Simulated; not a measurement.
# CeNa7Cl8, PBE +U: a self-consistent calculation at fixed positions

Program: an electronic-structure code (development build), plane waves with its own PAW datasets. The cell is a crystal's, with a point defect. It was generated, and needn't be a real material.

## Input

Lengths are in Å, energies in eV and positions fractional. Keys for the starting density, mixing and convergence are left out.

```yaml
crystal:
  lattice:
    - [0.0, 5.62210455, 5.62210455]
    - [5.62210455, 0.0, 5.62210455]
    - [5.62210455, 5.62210455, 0.0]
  atoms:
    - { symbol: Ce, position: [0.0, 0.0, 0.0], spin: 1.0 }
    - { symbol: Na, position: [0.0, 0.0, 0.5] }
    - { symbol: Na, position: [0.0, 0.5, 0.0] }
    - { symbol: Na, position: [0.0, 0.5, 0.5] }
    - { symbol: Na, position: [0.5, 0.0, 0.0] }
    - { symbol: Na, position: [0.5, 0.0, 0.5] }
    - { symbol: Na, position: [0.5, 0.5, 0.0] }
    - { symbol: Na, position: [0.5, 0.5, 0.5] }
    - { symbol: Cl, position: [0.25, 0.25, 0.25] }
    - { symbol: Cl, position: [0.25, 0.25, 0.75] }
    - { symbol: Cl, position: [0.25, 0.75, 0.25] }
    - { symbol: Cl, position: [0.25, 0.75, 0.75] }
    - { symbol: Cl, position: [0.75, 0.25, 0.25] }
    - { symbol: Cl, position: [0.75, 0.25, 0.75] }
    - { symbol: Cl, position: [0.75, 0.75, 0.25] }
    - { symbol: Cl, position: [0.75, 0.75, 0.75] }
kpoints:
  mp_grid: { grid: [3, 3, 3], shift: [0.0, 0.0, 0.0] }
magnetization:
  spin_polarized: true
scf:
  occupations: { method: fermi_dirac, width: 0.0817 }
hamiltonian:
  pseudopotentials: { kind: paw }
  xc: pbe
  hubbard:
    projectors: all-electron-ortho-atomic
    sites: [{ species: Ce, l: f, u_eff: 5.11 }]
basis:
  ecutwfc: 420
total_charge: 2
```

## Result

- Free energy: -25656.7296 eV per cell, -1603.5456 eV per atom (its zero depends on the PAW datasets)
- Energy extrapolated to zero smearing: -25656.7296 eV per cell
- Valence electrons: 129
- k-points at the start of the run: 4
- Spin: collinear
- Total spin moment of the cell: about 1.0 μB

Electrons near each atom are the smooth valence density's integral over a sphere (radii in Å: Ce 1.40, Na 1.40, Cl 1.28). The spheres may overlap, only waves up to 11 Å⁻¹ are summed, and the values aren't ionic charges. The spin moments are the program's own, from other spheres that don't overlap.

| Atom | Electrons | Spin moment, μB |
|---|---|---|
| Ce 1 | 9.14 | 0.97 |
| Na 2 | 8.25 | 0.00 |
| Na 3 | 8.25 | 0.00 |
| Na 4 | 8.25 | 0.00 |
| Na 5 | 8.25 | 0.00 |
| Na 6 | 8.25 | 0.00 |
| Na 7 | 8.25 | 0.00 |
| Na 8 | 8.22 | 0.00 |
| Cl 9 | 6.21 | 0.00 |
| Cl 10 | 6.23 | 0.00 |
| Cl 11 | 6.23 | 0.00 |
| Cl 12 | 6.23 | 0.00 |
| Cl 13 | 6.23 | 0.00 |
| Cl 14 | 6.23 | 0.00 |
| Cl 15 | 6.23 | 0.00 |
| Cl 16 | 6.21 | 0.00 |

Eigenvalues of the Hubbard occupation matrices (spin up; spin down):

- Ce 1 4f: 0.01 0.01 0.01 0.02 0.02 0.02 1.00; 0.00 0.01 0.01 0.01 0.01 0.01 0.01

Long-wave Fourier components of the smooth valence density, as its integral over the cell times exp(-iG·r), in electrons:

| h k l | d, Å | Re | Im |
|---|---|---|---|
| 0 0 1 | 6.492 | 1.10 | 0.00 |
| 0 1 0 | 6.492 | 1.10 | 0.00 |
| 1 0 0 | 6.492 | 1.10 | 0.00 |
| 1 1 1 | 6.492 | 1.10 | 0.00 |
| 0 1 1 | 5.622 | 0.35 | 0.00 |
| 1 0 1 | 5.622 | 0.35 | 0.00 |
| 1 1 0 | 5.622 | 0.35 | 0.00 |
| 0 1 -1 | 3.975 | -0.69 | 0.00 |
| 1 0 -1 | 3.975 | -0.69 | 0.00 |
| 1 1 2 | 3.975 | -0.69 | 0.00 |
| 1 -1 0 | 3.975 | -0.69 | 0.00 |
| 1 2 1 | 3.975 | -0.69 | 0.00 |
| 2 1 1 | 3.975 | -0.69 | 0.00 |
| 0 1 2 | 3.390 | -1.50 | 0.00 |

This state isn't known to be the ground state. An open f shell has many self-consistent states, and a run often ends in a higher one.
